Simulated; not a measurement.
# Rh8Ba4B7, r2SCAN: a self-consistent calculation at fixed positions

Program: an electronic-structure code (development build), plane waves with its own PAW datasets. The cell is a crystal's, with a point defect. It was generated, and needn't be a real material.

## Input

Lengths are in Å, energies in eV and positions fractional. Keys for the starting density, mixing and convergence are left out.

```yaml
crystal:
  lattice:
    - [-1.971048, 1.974596, 5.680333]
    - [7.933875, 0.030144, 0.006799]
    - [0.030144, 7.956298, -0.009663]
  atoms:
    - { symbol: Rh, position: [0.491088, 0.114013, 0.642912] }
    - { symbol: Rh, position: [0.505005, 0.636034, 0.621095] }
    - { symbol: Rh, position: [0.479694, 0.12351, 0.125229] }
    - { symbol: Rh, position: [0.513341, 0.636877, 0.141977] }
    - { symbol: Rh, position: [0.492708, 0.39782, 0.858539] }
    - { symbol: Rh, position: [0.492899, 0.865445, 0.86089] }
    - { symbol: Rh, position: [0.515391, 0.391443, 0.363478] }
    - { symbol: Rh, position: [0.488325, 0.870292, 0.374159] }
    - { symbol: Ba, position: [0.997482, 0.982928, 0.002803] }
    - { symbol: Ba, position: [0.003649, 0.497423, 0.010269] }
    - { symbol: Ba, position: [0.986646, 0.986987, 0.500377] }
    - { symbol: Ba, position: [0.006407, 0.50843, 0.504739] }
    - { symbol: B, position: [0.654103, 0.656413, 0.837929] }
    - { symbol: B, position: [0.672528, 0.150821, 0.325432] }
    - { symbol: B, position: [0.643269, 0.680493, 0.341203] }
    - { symbol: B, position: [0.362921, 0.336242, 0.667249] }
    - { symbol: B, position: [0.367846, 0.833847, 0.656661] }
    - { symbol: B, position: [0.362242, 0.336669, 0.146785] }
    - { symbol: B, position: [0.355176, 0.867573, 0.157086] }
kpoints:
  mp_grid: { grid: [3, 3, 3], shift: [0.0, 0.0, 0.5] }
magnetization:
  spin_polarized: false
scf:
  occupations: { method: methfessel_paxton, width: 0.1773 }
  lower_state_search: "off"
hamiltonian:
  pseudopotentials: { kind: paw }
  xc: r2scan
basis:
  ecutwfc: 500
```

## Result

- Free energy: -76282.9928 eV per cell, -4014.8944 eV per atom (its zero depends on the PAW datasets)
- Energy extrapolated to zero smearing: -76282.9938 eV per cell
- Valence electrons: 197
- k-points at the start of the run: 14
- Spin: not polarised

Electrons near each atom are the smooth valence density's integral over a sphere (radii in Å: Rh 1.40, Ba 1.40, B 1.15). The spheres may overlap, only waves up to 11 Å⁻¹ are summed, and the values aren't ionic charges.

| Atom | Electrons |
|---|---|
| Rh 1 | 16.38 |
| Rh 2 | 16.75 |
| Rh 3 | 16.58 |
| Rh 4 | 16.59 |
| Rh 5 | 16.71 |
| Rh 6 | 16.55 |
| Rh 7 | 16.42 |
| Rh 8 | 16.75 |
| Ba 9 | 7.38 |
| Ba 10 | 7.37 |
| Ba 11 | 7.37 |
| Ba 12 | 7.37 |
| B 13 | 2.93 |
| B 14 | 2.57 |
| B 15 | 3.17 |
| B 16 | 2.94 |
| B 17 | 3.17 |
| B 18 | 2.81 |
| B 19 | 2.98 |

Long-wave Fourier components of the smooth valence density, as its integral over the cell times exp(-iG·r), in electrons:

| h k l | d, Å | Re | Im |
|---|---|---|---|
| 0 0 1 | 7.515 | -2.51 | -1.60 |
| 0 1 0 | 7.495 | -1.76 | 10.3 |
| 1 0 0 | 5.684 | -101 | -3.11 |
| 0 1 1 | 5.639 | -1.48 | -2.10 |
| 1 0 1 | 5.481 | 5.09 | -3.62 |
| 1 -1 0 | 5.476 | 4.74 | 1.11 |
| 0 1 -1 | 5.027 | 1.38 | -2.22 |
| 1 -1 1 | 5.015 | 0.81 | -2.09 |
| 1 -1 -1 | 4.005 | 3.78 | -2.89 |
| 1 1 1 | 4.002 | -3.83 | -1.15 |
| 1 0 -1 | 3.952 | -0.81 | -1.77 |
| 1 1 0 | 3.948 | -1.40 | -9.33 |
| 0 0 2 | 3.758 | 2.01 | -2.87 |
| 1 0 2 | 3.752 | 24.9 | 0.52 |

This state isn't known to be the ground state.
